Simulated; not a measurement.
# Mg8Ca4, PBE: a self-consistent calculation at fixed positions

Program: an electronic-structure code (development build), plane waves with its own PAW datasets. The cell is a slab in vacuum. It was generated, and needn't be a real material.

## Input

Lengths are in Å, energies in eV and positions fractional. Keys for the starting density, mixing and convergence are left out.

```yaml
crystal:
  lattice:
    - [10.048257, 0.0, 0.0]
    - [0.026404, 6.201973, 0.0]
    - [0.0, 0.0, 17.668255]
  atoms:
    - { symbol: Mg, position: [0.979429, 0.488738, 0.280948] }
    - { symbol: Mg, position: [0.466739, 0.466528, 0.267582] }
    - { symbol: Mg, position: [0.282508, 0.224633, 0.226756] }
    - { symbol: Mg, position: [0.76429, 0.462967, 0.190575] }
    - { symbol: Mg, position: [0.23155, 0.707313, 0.224684] }
    - { symbol: Mg, position: [0.7332, 0.182559, 0.033663] }
    - { symbol: Mg, position: [0.266503, 0.887881, 0.076329] }
    - { symbol: Mg, position: [0.747094, 0.75022, 0.028127] }
    - { symbol: Ca, position: [0.054372, 0.476697, 0.074425] }
    - { symbol: Ca, position: [0.567686, 0.000172, 0.172142] }
    - { symbol: Ca, position: [0.429033, 0.437307, 0.081562] }
    - { symbol: Ca, position: [0.937901, 0.932233, 0.152043] }
kpoints:
  mp_grid: { grid: [2, 3, 1], shift: [0.5, 0.5, 0.0] }
magnetization:
  spin_polarized: false
scf:
  occupations: { method: fermi_dirac }
  lower_state_search: "off"
hamiltonian:
  pseudopotentials: { kind: paw }
  xc: pbe
basis:
  ecutwfc: 420
```

## Result

- Free energy: -22651.9975 eV per cell, -1887.6665 eV per atom (its zero depends on the PAW datasets)
- Energy extrapolated to zero smearing: -22651.7675 eV per cell
- Valence electrons: 120
- k-points at the start of the run: 3
- Spin: not polarised

Electrons near each atom are the smooth valence density's integral over a sphere (radii in Å: Mg 1.40, Ca 1.40). The spheres may overlap, only waves up to 11 Å⁻¹ are summed, and the values aren't ionic charges.

| Atom | Electrons |
|---|---|
| Mg 1 | 8.78 |
| Mg 2 | 8.89 |
| Mg 3 | 8.91 |
| Mg 4 | 8.85 |
| Mg 5 | 8.87 |
| Mg 6 | 8.85 |
| Mg 7 | 8.82 |
| Mg 8 | 8.82 |
| Ca 9 | 8.35 |
| Ca 10 | 8.37 |
| Ca 11 | 8.38 |
| Ca 12 | 8.39 |

Long-wave Fourier components of the smooth valence density, as its integral over the cell times exp(-iG·r), in electrons:

| h k l | d, Å | Re | Im |
|---|---|---|---|
| 0 0 1 | 17.668 | 59.1 | -82.2 |
| 1 0 0 | 10.048 | -1.54 | -0.28 |
| 0 0 2 | 8.834 | -18.1 | -52.8 |
| 1 0 1 | 8.735 | -9.44 | 9.73 |
| 1 0 -1 | 8.735 | 7.16 | 7.05 |
| 1 0 2 | 6.635 | 2.17 | 17.7 |
| 1 0 -2 | 6.635 | 0.68 | 14.7 |
| 0 1 0 | 6.202 | -16.7 | 0.94 |
| 0 0 3 | 5.889 | -7.02 | -0.80 |
| 0 1 1 | 5.852 | 1.97 | 20.3 |
| 0 1 -1 | 5.852 | 4.77 | -12.7 |
| 1 1 0 | 5.288 | -0.36 | 10.3 |
| 1 -1 0 | 5.268 | -7.46 | -6.74 |
| 1 0 3 | 5.081 | 9.51 | 3.94 |

This state isn't known to be the ground state.
